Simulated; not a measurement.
# O8Na4Pr2, a composed functional: a self-consistent calculation at fixed positions

Program: an electronic-structure code (development build), plane waves with its own PAW datasets. The cell is a known structure type with other elements put in, at an estimated volume. It was generated, and needn't be a real material.

## Input

Lengths are in Å, energies in eV and positions fractional. Keys for the starting density, mixing and convergence are left out.

```yaml
crystal:
  lattice:
    - [5.856031, 0.0, 0.0]
    - [0.0, 9.831259, 0.0]
    - [0.0, 0.0, 3.432659]
  atoms:
    - { symbol: O, position: [0.355, 0.3089, 0.0] }
    - { symbol: O, position: [0.645, 0.6911, 0.0] }
    - { symbol: O, position: [0.855, 0.1911, 0.0] }
    - { symbol: O, position: [0.145, 0.8089, 0.0] }
    - { symbol: Na, position: [0.0643, 0.32083, 0.5] }
    - { symbol: Na, position: [0.9357, 0.67917, 0.5] }
    - { symbol: Na, position: [0.5643, 0.17917, 0.5] }
    - { symbol: Na, position: [0.4357, 0.82083, 0.5] }
    - { symbol: Pr, position: [0.0, 0.0, 0.0] }
    - { symbol: Pr, position: [0.5, 0.5, 0.0] }
    - { symbol: O, position: [0.2291, 0.0469, 0.5] }
    - { symbol: O, position: [0.7709, 0.9531, 0.5] }
    - { symbol: O, position: [0.7291, 0.4531, 0.5] }
    - { symbol: O, position: [0.2709, 0.5469, 0.5] }
kpoints:
  mp_grid: { grid: [3, 2, 5], shift: [0.0, 0.0, 0.0] }
magnetization:
  spin_polarized: false
scf:
  occupations: { method: fermi_dirac }
  lower_state_search: "off"
hamiltonian:
  pseudopotentials: { kind: paw }
  xc: { exchange: { rpbe: 0.2, pbe: 0.8 }, correlation: vwn5 }
basis:
  ecutwfc: 420
```

## Result

- Free energy: -24618.1742 eV per cell, -1758.4410 eV per atom (its zero depends on the PAW datasets)
- Energy extrapolated to zero smearing: -24617.9966 eV per cell
- Valence electrons: 110
- k-points at the start of the run: 12
- Spin: not polarised

Electrons near each atom are the smooth valence density's integral over a sphere (radii in Å: O 0.95, Na 1.40, Pr 1.40). The spheres may overlap, only waves up to 11 Å⁻¹ are summed, and the values aren't ionic charges.

| Atom | Electrons |
|---|---|
| O 1 | 5.59 |
| O 2 | 5.59 |
| O 3 | 5.59 |
| O 4 | 5.59 |
| Na 5 | 8.36 |
| Na 6 | 8.36 |
| Na 7 | 8.36 |
| Na 8 | 8.36 |
| Pr 9 | 10.92 |
| Pr 10 | 10.92 |
| O 11 | 5.61 |
| O 12 | 5.61 |
| O 13 | 5.61 |
| O 14 | 5.61 |

Long-wave Fourier components of the smooth valence density, as its integral over the cell times exp(-iG·r), in electrons:

| h k l | d, Å | Re | Im |
|---|---|---|---|
| 1 1 0 | 5.031 | 13.7 | 0.00 |
| 1 -1 0 | 5.031 | 13.7 | 0.00 |
| 0 2 0 | 4.916 | 0.48 | 0.00 |
| 1 2 0 | 3.765 | 8.55 | 0.00 |
| 1 -2 0 | 3.765 | -8.55 | 0.00 |
| 0 0 1 | 3.433 | -15.1 | 0.00 |
| 2 0 0 | 2.928 | 7.45 | 0.00 |
| 1 3 0 | 2.860 | 25.7 | 0.00 |
| 1 -3 0 | 2.860 | 25.7 | 0.00 |
| 1 1 1 | 2.836 | 22.3 | 0.00 |
| 1 1 -1 | 2.836 | 22.3 | 0.00 |
| 1 -1 1 | 2.836 | 22.3 | 0.00 |
| 1 -1 -1 | 2.836 | 22.3 | 0.00 |
| 0 2 1 | 2.814 | -0.72 | 0.00 |

This state isn't known to be the ground state.
